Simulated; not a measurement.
# Pd2Cu2Se10Cs2, r2SCAN: a self-consistent calculation at fixed positions

Program: an electronic-structure code (development build), plane waves with its own PAW datasets. The cell is a known structure type with other elements put in, then strained and with its atoms displaced. It was generated, and needn't be a real material.

## Input

Lengths are in Å, energies in eV and positions fractional. Keys for the starting density, mixing and convergence are left out.

```yaml
crystal:
  lattice:
    - [6.094553, 0.089984, 0.001998]
    - [0.104576, 7.259916, 0.052576]
    - [-1.861445, 0.03605, 8.682781]
  atoms:
    - { symbol: Pd, position: [0.50246, 0.046826, 0.529491] }
    - { symbol: Pd, position: [0.483269, 0.504199, 0.508667] }
    - { symbol: Cu, position: [0.110979, 0.25368, 0.62858] }
    - { symbol: Cu, position: [0.894939, 0.764573, 0.39111] }
    - { symbol: Se, position: [0.723446, 0.282056, 0.629919] }
    - { symbol: Se, position: [0.252599, 0.776179, 0.386848] }
    - { symbol: Se, position: [0.760047, 0.205762, 0.895908] }
    - { symbol: Se, position: [0.284264, 0.729002, 0.118303] }
    - { symbol: Se, position: [0.073761, 0.763798, 0.665915] }
    - { symbol: Se, position: [0.971028, 0.254576, 0.329691] }
    - { symbol: Se, position: [0.336044, 0.962959, 0.72681] }
    - { symbol: Se, position: [0.662979, 0.504789, 0.289846] }
    - { symbol: Se, position: [0.68605, 0.004675, 0.315647] }
    - { symbol: Se, position: [0.267242, 0.526455, 0.712562] }
    - { symbol: Cs, position: [0.238428, 0.260923, 0.047732] }
    - { symbol: Cs, position: [0.750128, 0.755393, 0.948381] }
kpoints:
  mp_grid: { grid: [3, 3, 2], shift: [0.5, 0.0, 0.0] }
magnetization:
  spin_polarized: false
scf:
  occupations: { method: gaussian, width: 0.0427 }
  lower_state_search: "off"
hamiltonian:
  pseudopotentials: { kind: paw }
  xc: r2scan
basis:
  ecutwfc: 500
```

## Result

- Free energy: -93390.6402 eV per cell, -5836.9150 eV per atom (its zero depends on the PAW datasets)
- Energy extrapolated to zero smearing: -93390.6402 eV per cell
- Valence electrons: 252
- k-points at the start of the run: 10
- Spin: not polarised

Electrons near each atom are the smooth valence density's integral over a sphere (radii in Å: Pd 1.40, Cu 1.40, Se 1.40, Cs 1.40). The spheres may overlap, only waves up to 11 Å⁻¹ are summed, and the values aren't ionic charges.

| Atom | Electrons |
|---|---|
| Pd 1 | 17.62 |
| Pd 2 | 17.58 |
| Cu 3 | 18.65 |
| Cu 4 | 19.09 |
| Se 5 | 15.47 |
| Se 6 | 15.20 |
| Se 7 | 15.06 |
| Se 8 | 14.97 |
| Se 9 | 15.68 |
| Se 10 | 14.96 |
| Se 11 | 15.46 |
| Se 12 | 15.04 |
| Se 13 | 15.22 |
| Se 14 | 15.58 |
| Cs 15 | 6.76 |
| Cs 16 | 6.73 |

Long-wave Fourier components of the smooth valence density, as its integral over the cell times exp(-iG·r), in electrons:

| h k l | d, Å | Re | Im |
|---|---|---|---|
| 0 0 1 | 8.683 | -74.7 | 6.92 |
| 0 1 0 | 7.257 | 2.56 | 1.80 |
| 1 0 0 | 5.957 | -3.92 | -6.64 |
| 0 1 1 | 5.609 | 27.8 | 2.93 |
| 0 1 -1 | 5.529 | -27.2 | -3.34 |
| 1 0 -1 | 5.477 | -26.2 | 1.46 |
| 1 1 0 | 4.678 | 32.8 | 5.42 |
| 1 -1 0 | 4.535 | -33.4 | 7.31 |
| 1 0 1 | 4.493 | 32.6 | 1.96 |
| 1 1 -1 | 4.414 | 8.07 | -4.43 |
| 0 0 2 | 4.341 | -13.3 | -1.60 |
| 1 -1 -1 | 4.330 | -6.79 | 25.1 |
| 1 0 -2 | 3.921 | 34.4 | -1.80 |
| 1 1 1 | 3.875 | -4.96 | -8.55 |

This state isn't known to be the ground state.
